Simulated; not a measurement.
# Li2NiPt2, r2SCAN: a self-consistent calculation at fixed positions

Program: an electronic-structure code (development build), plane waves with its own PAW datasets. The cell is a known structure type with other elements put in, then strained and with its atoms displaced. It was generated, and needn't be a real material.

## Input

Lengths are in Å, energies in eV and positions fractional. Keys for the starting density, mixing and convergence are left out.

```yaml
crystal:
  lattice:
    - [-0.037695, 3.051784, -0.045078]
    - [3.947213, -0.048212, 0.038248]
    - [1.905702, 1.575735, -5.178852]
  atoms:
    - { symbol: Li, position: [0.311124, 0.780299, 0.430572] }
    - { symbol: Li, position: [0.726877, 0.223427, 0.565047] }
    - { symbol: Ni, position: [0.968308, 0.526517, 0.006103] }
    - { symbol: Pt, position: [0.372437, 0.352381, 0.290306] }
    - { symbol: Pt, position: [0.633997, 0.633859, 0.704967] }
kpoints:
  mp_grid: { grid: [6, 5, 4], shift: [0.0, 0.5, 0.5] }
magnetization:
  spin_polarized: false
scf:
  occupations: { method: methfessel_paxton, width: 0.173 }
  lower_state_search: "off"
hamiltonian:
  pseudopotentials: { kind: paw }
  xc: r2scan
basis:
  ecutwfc: 500
```

## Result

- Free energy: -31322.7446 eV per cell, -6264.5489 eV per atom (its zero depends on the PAW datasets)
- Energy extrapolated to zero smearing: -31322.7473 eV per cell
- Valence electrons: 60
- k-points at the start of the run: 60
- Spin: not polarised

Electrons near each atom are the smooth valence density's integral over a sphere (radii in Å: Li 1.40, Ni 1.38, Pt 1.40). The spheres may overlap, only waves up to 11 Å⁻¹ are summed, and the values aren't ionic charges.

| Atom | Electrons |
|---|---|
| Li 1 | 5.42 |
| Li 2 | 5.46 |
| Ni 3 | 19.20 |
| Pt 4 | 17.73 |
| Pt 5 | 17.55 |

Long-wave Fourier components of the smooth valence density, as its integral over the cell times exp(-iG·r), in electrons:

| h k l | d, Å | Re | Im |
|---|---|---|---|
| 0 0 1 | 5.173 | 3.71 | -0.79 |
| 0 1 0 | 3.710 | -30.1 | 1.75 |
| 0 1 1 | 3.664 | -28.1 | 2.15 |
| 1 0 1 | 2.949 | 1.48 | 2.28 |
| 1 0 0 | 2.903 | -2.22 | 3.06 |
| 0 1 -1 | 2.621 | 2.79 | 2.12 |
| 0 0 2 | 2.587 | -1.12 | -1.38 |
| 0 1 2 | 2.573 | 3.11 | 4.23 |
| 1 -1 0 | 2.442 | 2.72 | -5.10 |
| 1 1 1 | 2.385 | 1.52 | 1.03 |
| 1 0 2 | 2.318 | 29.1 | 1.42 |
| 1 0 -1 | 2.253 | 27.1 | 1.97 |
| 1 -1 1 | 2.238 | -12.9 | -3.70 |
| 1 -1 -1 | 2.179 | -10.7 | -4.50 |

This state isn't known to be the ground state.
